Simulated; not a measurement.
# S2Ru2, PBE with spin-orbit coupling: a self-consistent calculation at fixed positions

Program: an electronic-structure code (development build), plane waves with its own PAW datasets. The cell is a known structure type with other elements put in, at an estimated volume. It was generated, and needn't be a real material.

## Input

Lengths are in Å, energies in eV and positions fractional. Keys for the starting density, mixing and convergence are left out.

```yaml
crystal:
  lattice:
    - [2.558422, 2.558422, 5.116844]
    - [-2.558422, 2.558422, 0.0]
    - [2.558422, 2.558422, 0.0]
  atoms:
    - { symbol: S, position: [0.0, 0.5, 0.5] }
    - { symbol: S, position: [0.5, 0.0, 0.5] }
    - { symbol: Ru, position: [0.0, 0.0, 0.0], spin: 2, spin_axis: [0.70711, 0.70711, 0.0] }
    - { symbol: Ru, position: [0.5, 0.5, 0.0], spin: 2, spin_axis: [0.70711, 0.70711, 0.0] }
kpoints:
  mp_grid: { grid: [4, 5, 6], shift: [0.5, 0.5, 0.5] }
magnetization:
  noncollinear: true
  spin_orbit: true
scf:
  occupations: { method: cold, width: 0.2581 }
hamiltonian:
  pseudopotentials: { kind: paw_fr }
  xc: pbe
basis:
  ecutwfc: 420
```

## Result

- Free energy: -13563.0236 eV per cell, -3390.7559 eV per atom (its zero depends on the PAW datasets)
- Energy extrapolated to zero smearing: -13563.0289 eV per cell
- Valence electrons: 44
- k-points at the start of the run: 36
- Spin: spinor wavefunctions
- Total spin moment of the cell: about (0.7, 0.7, -1.8) μB

Electrons near each atom are the smooth valence density's integral over a sphere (radii in Å: S 1.32, Ru 1.40). The spheres may overlap, only waves up to 11 Å⁻¹ are summed, and the values aren't ionic charges. The spin moments are the program's own, under a smooth weight round each atom that overlaps its neighbours', so an atom can show some of a neighbour's spin and they needn't add up to the total.

| Atom | Electrons | Spin moment (x, y, z), μB |
|---|---|---|
| S 1 | 5.41 | 0.03, 0.03, -0.08 |
| S 2 | 5.41 | 0.03, 0.03, -0.08 |
| Ru 3 | 14.91 | 0.27, 0.27, -0.68 |
| Ru 4 | 14.91 | 0.27, 0.27, -0.68 |

Long-wave Fourier components of the smooth valence density, as its integral over the cell times exp(-iG·r), in electrons:

| h k l | d, Å | Re | Im |
|---|---|---|---|
| 0 0 1 | 2.954 | 14.0 | 0.00 |
| 1 1 0 | 2.954 | 14.0 | 0.00 |
| 1 -1 0 | 2.954 | 14.0 | 0.00 |
| 2 0 1 | 2.954 | 14.0 | 0.00 |
| 1 1 1 | 2.558 | 20.0 | 0.00 |
| 1 -1 1 | 2.558 | 20.0 | 0.00 |
| 2 0 0 | 2.558 | 20.0 | 0.00 |
| 0 2 0 | 1.809 | 10.6 | 0.00 |
| 1 1 -1 | 1.809 | 10.6 | 0.00 |
| 1 -1 -1 | 1.809 | 10.6 | 0.00 |
| 2 0 2 | 1.809 | 10.6 | 0.00 |
| 3 1 1 | 1.809 | 10.6 | 0.00 |
| 3 -1 1 | 1.809 | 10.6 | 0.00 |
| 0 2 1 | 1.543 | 6.69 | 0.00 |

This state isn't known to be the ground state.
